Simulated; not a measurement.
# Fe2O4H4, r2SCAN: a self-consistent calculation at fixed positions

Program: an electronic-structure code (development build), plane waves with its own PAW datasets. The cell is a known structure type with other elements put in, at an estimated volume. It was generated, and needn't be a real material.

## Input

Lengths are in Å, energies in eV and positions fractional. Keys for the starting density, mixing and convergence are left out.

```yaml
crystal:
  lattice:
    - [1.58582506, 2.74672688, 4.37199735]
    - [-1.58582506, 2.74672688, 0.0]
    - [1.58582506, 2.74672688, -4.37199735]
  atoms:
    - { symbol: Fe, position: [0.0, 0.0, 0.0] }
    - { symbol: Fe, position: [0.5, 0.0, 0.5] }
    - { symbol: O, position: [0.27965, 0.3334, 0.05365] }
    - { symbol: O, position: [0.77965, 0.3334, 0.55365] }
    - { symbol: O, position: [0.22035, 0.6666, 0.44635] }
    - { symbol: O, position: [0.72035, 0.6666, 0.94635] }
    - { symbol: H, position: [0.38965, 0.3334, 0.94365] }
    - { symbol: H, position: [0.88965, 0.3334, 0.44365] }
    - { symbol: H, position: [0.11035, 0.6666, 0.55635] }
    - { symbol: H, position: [0.61035, 0.6666, 0.05635] }
kpoints:
  mp_grid: { grid: [4, 7, 4], shift: [0.0, 0.0, 0.0] }
magnetization:
  spin_polarized: true
scf:
  occupations: { method: tetrahedron }
hamiltonian:
  pseudopotentials: { kind: paw }
  xc: r2scan
basis:
  ecutwfc: 500
```

## Result

- Free energy: -11310.4635 eV per cell, -1131.0463 eV per atom (its zero depends on the PAW datasets)
- Valence electrons: 60
- k-points at the start of the run: 58 (the crystal's symmetry wasn't imposed)
- Spin: collinear
- Total spin moment of the cell: about -8.0 μB

Electrons near each atom are the smooth valence density's integral over a sphere (radii in Å: Fe 1.40, O 0.95, H 0.66). The spheres may overlap, only waves up to 11 Å⁻¹ are summed, and the values aren't ionic charges. The spin moments are the program's own, from other spheres that don't overlap.

| Atom | Electrons | Spin moment, μB |
|---|---|---|
| Fe 1 | 15.66 | -3.45 |
| Fe 2 | 15.66 | -3.45 |
| O 3 | 5.94 | -0.06 |
| O 4 | 5.94 | -0.06 |
| O 5 | 5.94 | -0.06 |
| O 6 | 5.94 | -0.06 |
| H 7 | 1.07 | 0.00 |
| H 8 | 1.07 | 0.00 |
| H 9 | 1.07 | 0.00 |
| H 10 | 1.07 | 0.00 |

Long-wave Fourier components of the smooth valence density, as its integral over the cell times exp(-iG·r), in electrons:

| h k l | d, Å | Re | Im |
|---|---|---|---|
| 1 0 -1 | 4.372 | 27.1 | 0.00 |
| 0 1 0 | 2.747 | 12.3 | 0.00 |
| 1 0 1 | 2.747 | 12.3 | 0.00 |
| 1 1 1 | 2.747 | 12.3 | 0.00 |
| 0 0 2 | 2.326 | 32.1 | 0.00 |
| 1 1 -1 | 2.326 | 5.84 | 0.00 |
| 1 -1 -1 | 2.326 | 32.1 | 0.00 |
| 2 0 0 | 2.326 | 5.83 | 0.00 |
| 0 1 2 | 2.326 | 5.83 | 0.00 |
| 2 1 0 | 2.326 | 32.1 | 0.00 |
| 2 0 -2 | 2.186 | 5.85 | 0.00 |
| 1 0 -3 | 1.710 | 20.2 | 0.00 |
| 2 1 -2 | 1.710 | 16.6 | 0.00 |
| 2 -1 -2 | 1.710 | 20.2 | 0.00 |

This state isn't known to be the ground state.
